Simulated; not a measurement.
# Rh2B8, r2SCAN: a self-consistent calculation at fixed positions

Program: an electronic-structure code (development build), plane waves with its own PAW datasets. The cell is a known structure type with other elements put in, then strained and with its atoms displaced. It was generated, and needn't be a real material.

## Input

Lengths are in Å, energies in eV and positions fractional. Keys for the starting density, mixing and convergence are left out.

```yaml
crystal:
  lattice:
    - [4.724718, 0.0002, 7.2e-05]
    - [0.000231, 5.466768, -0.000448]
    - [4.7e-05, -0.000254, 3.094165]
  atoms:
    - { symbol: Rh, position: [0.995184, 0.0085, 0.983512] }
    - { symbol: Rh, position: [0.49647, 0.503161, 0.49869] }
    - { symbol: B, position: [0.248486, 0.315293, 0.009904] }
    - { symbol: B, position: [0.749878, 0.701459, 0.984618] }
    - { symbol: B, position: [0.746176, 0.197314, 0.50935] }
    - { symbol: B, position: [0.257634, 0.817642, 0.497092] }
    - { symbol: B, position: [0.333933, 0.116504, 0.510259] }
    - { symbol: B, position: [0.649705, 0.877548, 0.501237] }
    - { symbol: B, position: [0.843556, 0.371621, 0.986438] }
    - { symbol: B, position: [0.149982, 0.631686, 0.02296] }
kpoints:
  mp_grid: { grid: [4, 4, 6], shift: [0.0, 0.5, 0.0] }
magnetization:
  spin_polarized: false
scf:
  occupations: { method: fermi_dirac, width: 0.0671 }
  lower_state_search: "off"
hamiltonian:
  pseudopotentials: { kind: paw }
  xc: r2scan
basis:
  ecutwfc: 500
```

## Result

- Free energy: -14081.0996 eV per cell, -1408.1100 eV per atom (its zero depends on the PAW datasets)
- Energy extrapolated to zero smearing: -14081.0686 eV per cell
- Valence electrons: 58
- k-points at the start of the run: 48
- Spin: not polarised

Electrons near each atom are the smooth valence density's integral over a sphere (radii in Å: Rh 1.40, B 1.15). The spheres may overlap, only waves up to 11 Å⁻¹ are summed, and the values aren't ionic charges.

| Atom | Electrons |
|---|---|
| Rh 1 | 17.30 |
| Rh 2 | 17.22 |
| B 3 | 3.34 |
| B 4 | 3.34 |
| B 5 | 3.40 |
| B 6 | 3.46 |
| B 7 | 3.28 |
| B 8 | 3.28 |
| B 9 | 3.24 |
| B 10 | 3.19 |

Long-wave Fourier components of the smooth valence density, as its integral over the cell times exp(-iG·r), in electrons:

| h k l | d, Å | Re | Im |
|---|---|---|---|
| 0 1 0 | 5.467 | 0.30 | -0.38 |
| 1 0 0 | 4.725 | -0.04 | 0.05 |
| 1 1 0 | 3.575 | 21.5 | -0.53 |
| 1 -1 0 | 3.575 | 21.3 | 1.53 |
| 0 0 1 | 3.094 | -0.13 | 1.18 |
| 0 2 0 | 2.733 | 16.2 | -1.05 |
| 0 1 -1 | 2.693 | 14.2 | -1.88 |
| 0 1 1 | 2.693 | 14.6 | 0.54 |
| 1 0 1 | 2.588 | 20.6 | 1.55 |
| 1 0 -1 | 2.588 | 21.5 | -0.39 |
| 1 2 0 | 2.366 | -0.61 | -0.96 |
| 1 -2 0 | 2.366 | 0.31 | 0.44 |
| 2 0 0 | 2.362 | 11.9 | 0.82 |
| 1 1 -1 | 2.340 | -1.52 | -0.63 |

This state isn't known to be the ground state.
